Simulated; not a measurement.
# P4Cu4Th2, PBE: a self-consistent calculation at fixed positions

Program: an electronic-structure code (development build), plane waves with its own PAW datasets. The cell is strained, with displaced atoms. It was generated, and needn't be a real material.

## Input

Lengths are in Å, energies in eV and positions fractional. Keys for the starting density, mixing and convergence are left out.

```yaml
crystal:
  lattice:
    - [6.10013, 3.609363, 0.089503]
    - [-2.004976, 3.560171, 0.030226]
    - [2.095176, 3.668302, 6.776633]
  atoms:
    - { symbol: P, position: [0.044386, 0.344859, 0.277427] }
    - { symbol: P, position: [0.50981, 0.872496, 0.245735] }
    - { symbol: P, position: [0.472294, 0.192184, 0.710063] }
    - { symbol: P, position: [0.974674, 0.617558, 0.743274] }
    - { symbol: Cu, position: [0.355192, 0.654837, 0.653955] }
    - { symbol: Cu, position: [0.81313, 0.179865, 0.694866] }
    - { symbol: Cu, position: [0.128453, 0.828729, 0.356028] }
    - { symbol: Cu, position: [0.662086, 0.319255, 0.345644] }
    - { symbol: Th, position: [0.003681, 0.963118, 0.984941] }
    - { symbol: Th, position: [0.508186, 0.455228, 0.974726] }
kpoints:
  mp_grid: { grid: [3, 5, 3], shift: [0.5, 0.5, 0.5] }
magnetization:
  spin_polarized: false
scf:
  occupations: { method: fermi_dirac }
  lower_state_search: "off"
hamiltonian:
  pseudopotentials: { kind: paw }
  xc: pbe
basis:
  ecutwfc: 420
```

## Result

- Free energy: -55996.7883 eV per cell, -5599.6788 eV per atom (its zero depends on the PAW datasets)
- Energy extrapolated to zero smearing: -55996.7774 eV per cell
- Valence electrons: 120
- k-points at the start of the run: 23
- Spin: not polarised

Electrons near each atom are the smooth valence density's integral over a sphere (radii in Å: P 1.39, Cu 1.40, Th 1.40). The spheres may overlap, only waves up to 11 Å⁻¹ are summed, and the values aren't ionic charges.

| Atom | Electrons |
|---|---|
| P 1 | 4.70 |
| P 2 | 4.62 |
| P 3 | 4.99 |
| P 4 | 4.76 |
| Cu 5 | 18.78 |
| Cu 6 | 18.68 |
| Cu 7 | 18.71 |
| Cu 8 | 18.42 |
| Th 9 | 8.53 |
| Th 10 | 8.62 |

Long-wave Fourier components of the smooth valence density, as its integral over the cell times exp(-iG·r), in electrons:

| h k l | d, Å | Re | Im |
|---|---|---|---|
| 0 0 1 | 6.715 | -20.7 | 4.94 |
| 1 0 1 | 6.331 | -0.70 | -2.35 |
| 1 0 0 | 6.203 | -1.24 | 4.00 |
| 0 1 1 | 3.924 | 4.55 | -5.67 |
| 0 1 0 | 3.893 | -2.00 | -3.10 |
| 1 0 2 | 3.827 | -4.60 | 1.24 |
| 1 0 -1 | 3.743 | 3.30 | 6.15 |
| 1 1 1 | 3.571 | -23.5 | 3.27 |
| 2 0 1 | 3.542 | -30.1 | -1.38 |
| 1 -1 0 | 3.507 | -23.1 | -4.56 |
| 0 0 2 | 3.357 | -25.8 | 6.91 |
| 1 1 2 | 3.186 | -17.2 | 6.71 |
| 2 0 2 | 3.166 | 60.7 | -0.89 |
| 1 1 0 | 3.121 | 60.8 | 7.46 |

This state isn't known to be the ground state.
